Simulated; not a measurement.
# Ta2Cu4Se8K2, r2SCAN: a self-consistent calculation at fixed positions

Program: an electronic-structure code (development build), plane waves with its own PAW datasets. The cell is a known structure type with other elements put in, at an estimated volume. It was generated, and needn't be a real material.

## Input

Lengths are in Å, energies in eV and positions fractional. Keys for the starting density, mixing and convergence are left out.

```yaml
crystal:
  lattice:
    - [-7.624997, 0.0, 0.0]
    - [0.0, 0.0, 5.648183]
    - [0.0, 9.370917, 2.824091]
  atoms:
    - { symbol: Ta, position: [0.75, 0.38882, 0.22198] }
    - { symbol: Ta, position: [0.25, 0.6108, 0.77802] }
    - { symbol: Cu, position: [0.0, 0.47897, 0.0] }
    - { symbol: Cu, position: [0.5, 0.47897, 0.0] }
    - { symbol: Se, position: [0.75, 0.74251, 0.00736] }
    - { symbol: Se, position: [0.25, 0.74987, 0.99264] }
    - { symbol: K, position: [0.75, 0.92936, 0.63428] }
    - { symbol: K, position: [0.25, 0.56364, 0.36572] }
    - { symbol: Se, position: [0.75, 0.53668, 0.42704] }
    - { symbol: Se, position: [0.25, 0.96372, 0.57296] }
    - { symbol: Cu, position: [0.75, 0.89225, 0.2155] }
    - { symbol: Cu, position: [0.25, 0.10775, 0.7845] }
    - { symbol: Se, position: [0.00761, 0.14145, 0.21846] }
    - { symbol: Se, position: [0.99239, 0.35991, 0.78154] }
    - { symbol: Se, position: [0.49239, 0.14145, 0.21846] }
    - { symbol: Se, position: [0.50761, 0.35991, 0.78154] }
kpoints:
  mp_grid: { grid: [3, 4, 2], shift: [0.0, 0.5, 0.5] }
magnetization:
  spin_polarized: false
scf:
  occupations: { method: fermi_dirac, width: 0.0144 }
  lower_state_search: "off"
hamiltonian:
  pseudopotentials: { kind: paw }
  xc: r2scan
basis:
  ecutwfc: 500
```

## Result

- Free energy: -93337.3112 eV per cell, -5833.5820 eV per atom (its zero depends on the PAW datasets)
- Energy extrapolated to zero smearing: -93337.3112 eV per cell
- Valence electrons: 248
- k-points at the start of the run: 8
- Spin: not polarised

Electrons near each atom are the smooth valence density's integral over a sphere (radii in Å: Ta 1.40, Cu 1.40, Se 1.40, K 1.40). The spheres may overlap, only waves up to 11 Å⁻¹ are summed, and the values aren't ionic charges.

| Atom | Electrons |
|---|---|
| Ta 1 | 11.37 |
| Ta 2 | 11.37 |
| Cu 3 | 18.74 |
| Cu 4 | 18.74 |
| Se 5 | 15.22 |
| Se 6 | 15.22 |
| K 7 | 7.80 |
| K 8 | 7.80 |
| Se 9 | 15.18 |
| Se 10 | 15.18 |
| Cu 11 | 18.73 |
| Cu 12 | 18.73 |
| Se 13 | 15.19 |
| Se 14 | 15.19 |
| Se 15 | 15.19 |
| Se 16 | 15.19 |

Long-wave Fourier components of the smooth valence density, as the integral over the cell of the density times exp(-iG·r), in electrons:

| h k l | d, Å | Re | Im |
|---|---|---|---|
| 0 0 1 | 9.371 | 53.1 | 0.00 |
| 1 0 1 | 5.914 | 55.5 | 0.00 |
| 1 0 -1 | 5.914 | -55.5 | 0.00 |
| 0 1 0 | 5.408 | -23.9 | -7.82 |
| 0 1 1 | 5.408 | -23.9 | -7.82 |
| 0 0 2 | 4.686 | -22.6 | 0.00 |
| 1 1 0 | 4.411 | -9.36 | -16.1 |
| 1 1 1 | 4.411 | 9.36 | 16.1 |
| 1 -1 0 | 4.411 | 9.36 | -16.1 |
| 1 -1 -1 | 4.411 | -9.36 | 16.1 |
| 0 1 2 | 4.190 | -38.4 | 17.2 |
| 0 1 -1 | 4.190 | -38.4 | 17.2 |
| 1 0 2 | 3.992 | 12.9 | 0.00 |
| 1 0 -2 | 3.992 | -12.9 | 0.00 |

This state isn't known to be the ground state.
